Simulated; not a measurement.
# Cs2Pd4F10, r2SCAN: a self-consistent calculation at fixed positions

Program: an electronic-structure code (development build), plane waves with its own PAW datasets. The cell matches entry 1000425 of the Crystallography Open Database, at 0.994 times its volume per atom.

## Input

Lengths are in Å, energies in eV and positions fractional. Keys for the starting density, mixing and convergence are left out.

```yaml
crystal:
  lattice:
    - [-3.22962035, 3.91815366, 5.34760867]
    - [3.22962035, -3.91815366, 5.34760867]
    - [3.22962035, 3.91815366, -5.34760867]
  atoms:
    - { symbol: Cs, position: [0.638, 0.388, 0.25] }
    - { symbol: Cs, position: [0.362, 0.612, 0.75] }
    - { symbol: Pd, position: [0.0, 0.0, 0.0] }
    - { symbol: Pd, position: [0.5, 0.0, 0.5] }
    - { symbol: Pd, position: [0.0, 0.0, 0.5] }
    - { symbol: Pd, position: [0.0, 0.5, 0.0] }
    - { symbol: F, position: [0.333, 0.083, 0.25] }
    - { symbol: F, position: [0.667, 0.917, 0.75] }
    - { symbol: F, position: [0.046, 0.369, 0.177] }
    - { symbol: F, position: [0.692, 0.869, 0.323] }
    - { symbol: F, position: [0.954, 0.131, 0.323] }
    - { symbol: F, position: [0.308, 0.631, 0.177] }
    - { symbol: F, position: [0.954, 0.631, 0.823] }
    - { symbol: F, position: [0.308, 0.131, 0.677] }
    - { symbol: F, position: [0.046, 0.869, 0.677] }
    - { symbol: F, position: [0.692, 0.369, 0.823] }
kpoints:
  mp_grid: { grid: [3, 3, 4], shift: [0.5, 0.0, 0.5] }
magnetization:
  spin_polarized: false
scf:
  occupations: { method: fermi_dirac, width: 0.079 }
  lower_state_search: "off"
hamiltonian:
  pseudopotentials: { kind: paw }
  xc: r2scan
basis:
  ecutwfc: 500
```

## Result

- Free energy: -47411.9309 eV per cell, -2963.2457 eV per atom (its zero depends on the PAW datasets)
- Energy extrapolated to zero smearing: -47411.8126 eV per cell
- Valence electrons: 160
- k-points at the start of the run: 18
- Spin: not polarised

Electrons near each atom are the smooth valence density's integral over a sphere (radii in Å: Cs 1.40, Pd 1.40, F 0.96). The spheres may overlap, only waves up to 11 Å⁻¹ are summed, and the values aren't ionic charges.

| Atom | Electrons |
|---|---|
| Cs 1 | 6.69 |
| Cs 2 | 6.69 |
| Pd 3 | 17.07 |
| Pd 4 | 17.07 |
| Pd 5 | 17.50 |
| Pd 6 | 17.50 |
| F 7 | 6.68 |
| F 8 | 6.68 |
| F 9 | 6.73 |
| F 10 | 6.73 |
| F 11 | 6.73 |
| F 12 | 6.73 |
| F 13 | 6.73 |
| F 14 | 6.73 |
| F 15 | 6.73 |
| F 16 | 6.73 |

Long-wave Fourier components of the smooth valence density, as its integral over the cell times exp(-iG·r), in electrons:

| h k l | d, Å | Re | Im |
|---|---|---|---|
| 0 1 -1 | 6.321 | -32.7 | 0.00 |
| 1 0 0 | 6.321 | 32.7 | 0.00 |
| 1 0 -1 | 5.529 | 32.8 | 0.00 |
| 0 1 0 | 5.529 | 32.8 | 0.00 |
| 1 1 -1 | 5.348 | 12.5 | 0.00 |
| 1 -1 1 | 3.918 | 8.16 | 0.00 |
| 1 1 0 | 3.646 | -2.17 | 0.00 |
| 1 1 -2 | 3.646 | 2.17 | 0.00 |
| 2 0 -1 | 3.646 | -2.17 | 0.00 |
| 0 2 -1 | 3.646 | 2.17 | 0.00 |
| 1 2 -2 | 3.245 | 26.2 | 0.00 |
| 2 1 -1 | 3.245 | -26.2 | 0.00 |
| 1 -1 -1 | 3.230 | -26.8 | 0.00 |
| 0 1 -2 | 3.197 | 19.4 | 0.00 |

This state isn't known to be the ground state.
